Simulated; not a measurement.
# O4Cr2Au2, RPBE +U with spin-orbit coupling: a self-consistent calculation at fixed positions

Program: an electronic-structure code (development build), plane waves with its own PAW datasets. The cell is a known structure type with other elements put in, at an estimated volume. It was generated, and needn't be a real material.

## Input

Lengths are in Å, energies in eV and positions fractional. Keys for the starting density, mixing and convergence are left out.

```yaml
crystal:
  lattice:
    - [2.920828, 0.0, 0.0]
    - [-1.460414, 2.529516, 0.0]
    - [0.0, 0.0, 11.983584]
  atoms:
    - { symbol: O, position: [0.3333, 0.6667, 0.0792] }
    - { symbol: O, position: [0.6666, 0.3333, 0.5792] }
    - { symbol: O, position: [0.3333, 0.6667, 0.4208] }
    - { symbol: O, position: [0.6667, 0.3334, 0.9208] }
    - { symbol: Cr, position: [0.0, 0.0, 0.0], spin: 3, spin_axis: [-0.52354, 0.66929, -0.52722] }
    - { symbol: Cr, position: [0.0, 0.0, 0.5], spin: 3, spin_axis: [-0.52354, 0.66929, -0.52722] }
    - { symbol: Au, position: [0.3333, 0.6667, 0.25] }
    - { symbol: Au, position: [0.6666, 0.3333, 0.75] }
kpoints:
  mp_grid: { grid: [7, 7, 2], shift: [0.0, 0.0, 0.5] }
magnetization:
  noncollinear: true
  spin_orbit: true
scf:
  occupations: { method: fermi_dirac, width: 0.0108 }
hamiltonian:
  pseudopotentials: { kind: paw_fr }
  xc: rpbe
  hubbard:
    projectors: all-electron-ortho-atomic
    sites: [{ species: Cr, l: d, u_eff: 3.15 }]
basis:
  ecutwfc: 420
```

## Result

- Free energy: -35439.0108 eV per cell, -4429.8764 eV per atom (its zero depends on the PAW datasets)
- Energy extrapolated to zero smearing: -35439.0108 eV per cell
- Valence electrons: 90
- k-points at the start of the run: 98
- Spin: spinor wavefunctions
- Total spin moment of the cell: about (-3.1, 4.0, -3.2) μB

Electrons near each atom are the smooth valence density's integral over a sphere (radii in Å: O 0.95, Cr 1.40, Au 1.40). The spheres may overlap, only waves up to 11 Å⁻¹ are summed, and the values aren't ionic charges. The spin moments are the program's own, under a smooth weight round each atom that overlaps its neighbours', so an atom can show some of a neighbour's spin and they needn't add up to the total.

| Atom | Electrons | Spin moment (x, y, z), μB |
|---|---|---|
| O 1 | 5.85 | -0.23, 0.29, -0.23 |
| O 2 | 5.85 | -0.23, 0.29, -0.23 |
| O 3 | 5.85 | -0.23, 0.29, -0.23 |
| O 4 | 5.85 | -0.23, 0.29, -0.23 |
| Cr 5 | 14.59 | -1.39, 1.77, -1.39 |
| Cr 6 | 14.59 | -1.39, 1.77, -1.40 |
| Au 7 | 18.00 | -0.01, 0.02, -0.01 |
| Au 8 | 18.00 | -0.01, 0.02, -0.01 |

Eigenvalues of the Hubbard occupation matrices (spin and orbital together):

- Cr 5 3d: 0.07 0.09 0.09 0.25 0.25 0.34 0.34 0.98 0.98 0.98
- Cr 6 3d: 0.07 0.09 0.09 0.25 0.25 0.34 0.34 0.98 0.98 0.98

Long-wave Fourier components of the smooth valence density, as its integral over the cell times exp(-iG·r), in electrons:

| h k l | d, Å | Re | Im |
|---|---|---|---|
| 0 0 2 | 5.992 | 3.53 | 0.00 |
| 0 0 4 | 2.996 | 35.1 | 0.00 |
| 0 1 0 | 2.530 | -1.11 | 0.00 |
| 1 0 0 | 2.530 | -1.12 | 0.00 |
| 1 -1 0 | 2.530 | -1.12 | -0.01 |
| 0 1 1 | 2.475 | 22.8 | 0.00 |
| 0 1 -1 | 2.475 | -22.8 | 0.00 |
| 1 0 1 | 2.475 | -22.8 | -0.01 |
| 1 0 -1 | 2.475 | 22.8 | 0.01 |
| 1 -1 1 | 2.475 | 22.8 | 0.01 |
| 1 -1 -1 | 2.475 | -22.8 | -0.01 |
| 0 1 2 | 2.330 | 20.3 | 0.00 |
| 0 1 -2 | 2.330 | 20.3 | 0.00 |
| 1 0 2 | 2.330 | 20.3 | 0.00 |

This state isn't known to be the ground state.
